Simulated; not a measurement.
# Cd6P4, r2SCAN: a self-consistent calculation at fixed positions

Program: an electronic-structure code (development build), plane waves with its own PAW datasets. The cell matches entry 1010127 of the Crystallography Open Database, at 1.006 times its volume per atom.

## Input

Lengths are in Å, energies in eV and positions fractional. Keys for the starting density, mixing and convergence are left out.

```yaml
crystal:
  lattice:
    - [6.071716, 0.0, 0.0]
    - [0.0, 6.071716, 0.0]
    - [0.0, 0.0, 6.071716]
  atoms:
    - { symbol: Cd, position: [0.0, 0.5, 0.5] }
    - { symbol: Cd, position: [0.0, 0.5, 0.0] }
    - { symbol: Cd, position: [0.5, 0.0, 0.5] }
    - { symbol: Cd, position: [0.0, 0.0, 0.5] }
    - { symbol: Cd, position: [0.5, 0.0, 0.0] }
    - { symbol: Cd, position: [0.5, 0.5, 0.0] }
    - { symbol: P, position: [0.25, 0.25, 0.25] }
    - { symbol: P, position: [0.25, 0.75, 0.75] }
    - { symbol: P, position: [0.75, 0.75, 0.25] }
    - { symbol: P, position: [0.75, 0.25, 0.75] }
kpoints:
  mp_grid: { grid: [3, 3, 3], shift: [0.0, 0.0, 0.0] }
magnetization:
  spin_polarized: false
scf:
  occupations: { method: fermi_dirac }
  lower_state_search: "off"
hamiltonian:
  pseudopotentials: { kind: paw }
  xc: r2scan
basis:
  ecutwfc: 500
```

## Result

- Free energy: -52644.9964 eV per cell, -5264.4996 eV per atom (its zero depends on the PAW datasets)
- Energy extrapolated to zero smearing: -52644.9766 eV per cell
- Valence electrons: 140
- k-points at the start of the run: 4
- Spin: not polarised

Electrons near each atom are the smooth valence density's integral over a sphere (radii in Å: Cd 1.40, P 1.39). The spheres may overlap, only waves up to 11 Å⁻¹ are summed, and the values aren't ionic charges.

| Atom | Electrons |
|---|---|
| Cd 1 | 18.80 |
| Cd 2 | 18.80 |
| Cd 3 | 18.80 |
| Cd 4 | 18.80 |
| Cd 5 | 18.80 |
| Cd 6 | 18.80 |
| P 7 | 4.59 |
| P 8 | 4.59 |
| P 9 | 4.59 |
| P 10 | 4.59 |

Long-wave Fourier components of the smooth valence density, as its integral over the cell times exp(-iG·r), in electrons:

| h k l | d, Å | Re | Im |
|---|---|---|---|
| 0 1 1 | 4.293 | -32.0 | 0.00 |
| 0 1 -1 | 4.293 | -32.0 | 0.00 |
| 1 0 1 | 4.293 | -32.0 | 0.00 |
| 1 0 -1 | 4.293 | -32.0 | 0.00 |
| 1 1 0 | 4.293 | -32.0 | 0.00 |
| 1 -1 0 | 4.293 | -32.0 | 0.00 |
| 1 1 1 | 3.506 | 0.00 | 9.77 |
| 1 1 -1 | 3.506 | 0.00 | -9.77 |
| 1 -1 1 | 3.506 | 0.00 | -9.77 |
| 1 -1 -1 | 3.506 | 0.00 | 9.77 |
| 0 0 2 | 3.036 | 74.0 | 0.00 |
| 0 2 0 | 3.036 | 74.0 | 0.00 |
| 2 0 0 | 3.036 | 74.0 | 0.00 |
| 1 1 2 | 2.479 | -23.2 | 0.00 |

This state isn't known to be the ground state.
